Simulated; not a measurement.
# Mn4Sb4, r2SCAN: a self-consistent calculation at fixed positions

Program: an electronic-structure code (development build), plane waves with its own PAW datasets. The cell is a known structure type with other elements put in, at an estimated volume. It was generated, and needn't be a real material.

## Input

Lengths are in Å, energies in eV and positions fractional. Keys for the starting density, mixing and convergence are left out.

```yaml
crystal:
  lattice:
    - [6.297693, 0.0, 0.0]
    - [0.0, 5.918817, 0.0]
    - [0.0, 0.0, 3.854391]
  symmetry: { detect: false, time_reversal: true }
  atoms:
    - { symbol: Mn, position: [0.192, 0.01, 0.25], spin: 4.5 }
    - { symbol: Mn, position: [0.808, 0.99, 0.75], spin: 4.5 }
    - { symbol: Mn, position: [0.692, 0.49, 0.75], spin: 4.5 }
    - { symbol: Mn, position: [0.308, 0.51, 0.25], spin: 4.5 }
    - { symbol: Sb, position: [0.59, 0.195, 0.25] }
    - { symbol: Sb, position: [0.41, 0.805, 0.75] }
    - { symbol: Sb, position: [0.09, 0.305, 0.75] }
    - { symbol: Sb, position: [0.91, 0.695, 0.25] }
kpoints:
  mp_grid: { grid: [3, 3, 5], shift: [0.0, 0.5, 0.0] }
magnetization:
  spin_polarized: true
  magnetic_field: 93.2
scf:
  occupations: { method: fermi_dirac, width: 0.0198 }
  lower_state_search: standard
hamiltonian:
  pseudopotentials: { kind: paw }
  xc: r2scan
basis:
  ecutwfc: 500
```

## Result

- Free energy: -41612.8619 eV per cell, -5201.6077 eV per atom (its zero depends on the PAW datasets)
- Energy extrapolated to zero smearing: -41612.8579 eV per cell
- Valence electrons: 120
- k-points at the start of the run: 23
- Spin: collinear
- Total spin moment of the cell: about 0.0 μB

Electrons near each atom are the smooth valence density's integral over a sphere (radii in Å: Mn 1.40, Sb 1.40). The spheres may overlap, only waves up to 11 Å⁻¹ are summed, and the values aren't ionic charges. The spin moments are the program's own, from other spheres that don't overlap.

| Atom | Electrons | Spin moment, μB |
|---|---|---|
| Mn 1 | 14.53 | 3.31 |
| Mn 2 | 14.53 | -3.29 |
| Mn 3 | 14.53 | -3.29 |
| Mn 4 | 14.53 | 3.31 |
| Sb 5 | 13.39 | 0.03 |
| Sb 6 | 13.39 | -0.02 |
| Sb 7 | 13.39 | -0.02 |
| Sb 8 | 13.39 | 0.03 |

Long-wave Fourier components of the smooth valence density, as its integral over the cell times exp(-iG·r), in electrons:

| h k l | d, Å | Re | Im |
|---|---|---|---|
| 1 1 0 | 4.313 | 4.64 | 0.00 |
| 1 -1 0 | 4.313 | 4.64 | 0.00 |
| 1 0 1 | 3.288 | -20.6 | 0.00 |
| 1 0 -1 | 3.288 | 20.6 | 0.00 |
| 2 0 0 | 3.149 | -16.3 | 0.00 |
| 0 2 0 | 2.959 | 13.7 | 0.00 |
| 1 1 1 | 2.874 | 26.4 | 0.00 |
| 1 1 -1 | 2.874 | -26.4 | 0.00 |
| 1 -1 1 | 2.874 | -26.4 | 0.00 |
| 1 -1 -1 | 2.874 | 26.4 | 0.00 |
| 2 1 0 | 2.780 | -30.0 | 0.00 |
| 2 -1 0 | 2.780 | 30.0 | 0.00 |
| 1 2 0 | 2.678 | 6.51 | 0.00 |
| 1 -2 0 | 2.678 | -6.51 | 0.00 |

This state isn't known to be the ground state.
